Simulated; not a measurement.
# Nd2Ge6Al2, PBE: a self-consistent calculation at fixed positions

Program: an electronic-structure code (development build), plane waves with its own PAW datasets. The cell is a known structure type with other elements put in, then strained and with its atoms displaced. It was generated, and needn't be a real material.

## Input

Lengths are in Å, energies in eV and positions fractional. Keys for the starting density, mixing and convergence are left out.

```yaml
crystal:
  lattice:
    - [6.129145, 0.152473, 0.09294]
    - [-2.932527, 5.414293, -0.043992]
    - [0.086341, 0.002658, 5.817757]
  atoms:
    - { symbol: Nd, position: [0.360159, 0.664059, 0.749268] }
    - { symbol: Nd, position: [0.670188, 0.338776, 0.236486] }
    - { symbol: Ge, position: [0.24378, 0.43986, 0.224502] }
    - { symbol: Ge, position: [0.803595, 0.207517, 0.720359] }
    - { symbol: Ge, position: [0.612722, 0.754018, 0.258419] }
    - { symbol: Ge, position: [0.799728, 0.602255, 0.745982] }
    - { symbol: Ge, position: [0.211019, 0.831468, 0.271189] }
    - { symbol: Ge, position: [0.377211, 0.178628, 0.731552] }
    - { symbol: Al, position: [0.990099, 0.958713, 0.006812] }
    - { symbol: Al, position: [0.98332, 0.975401, 0.512579] }
kpoints:
  mp_grid: { grid: [4, 4, 3], shift: [0.0, 0.0, 0.5] }
magnetization:
  spin_polarized: false
scf:
  occupations: { method: gaussian, width: 0.266 }
  lower_state_search: "off"
hamiltonian:
  pseudopotentials: { kind: paw }
  xc: pbe
basis:
  ecutwfc: 420
```

## Result

- Free energy: -41505.1751 eV per cell, -4150.5175 eV per atom (its zero depends on the PAW datasets)
- Energy extrapolated to zero smearing: -41504.6048 eV per cell
- Valence electrons: 118
- k-points at the start of the run: 26
- Spin: not polarised

Electrons near each atom are the smooth valence density's integral over a sphere (radii in Å: Nd 1.40, Ge 1.40, Al 1.40). The spheres may overlap, only waves up to 11 Å⁻¹ are summed, and the values aren't ionic charges.

| Atom | Electrons |
|---|---|
| Nd 1 | 11.59 |
| Nd 2 | 11.60 |
| Ge 3 | 13.19 |
| Ge 4 | 13.11 |
| Ge 5 | 13.33 |
| Ge 6 | 13.20 |
| Ge 7 | 13.17 |
| Ge 8 | 13.06 |
| Al 9 | 2.25 |
| Al 10 | 2.41 |

Long-wave Fourier components of the smooth valence density, as its integral over the cell times exp(-iG·r), in electrons:

| h k l | d, Å | Re | Im |
|---|---|---|---|
| 0 0 1 | 5.816 | -3.50 | 0.10 |
| 0 1 0 | 5.486 | -14.0 | 3.79 |
| 1 0 0 | 5.461 | -15.2 | -0.02 |
| 1 -1 0 | 5.238 | -4.41 | -3.29 |
| 1 0 1 | 4.035 | -13.2 | 1.68 |
| 0 1 -1 | 3.991 | -19.2 | -3.56 |
| 0 1 1 | 3.990 | 11.9 | 3.38 |
| 1 -1 1 | 3.943 | 12.4 | -1.43 |
| 1 0 -1 | 3.929 | 13.2 | -4.48 |
| 1 -1 -1 | 3.843 | -8.27 | 4.77 |
| 1 1 0 | 3.209 | 6.53 | -5.05 |
| 1 -2 0 | 3.074 | 0.15 | -14.0 |
| 2 -1 0 | 3.061 | -1.51 | -2.90 |
| 0 0 2 | 2.908 | -66.8 | -6.85 |

This state isn't known to be the ground state.
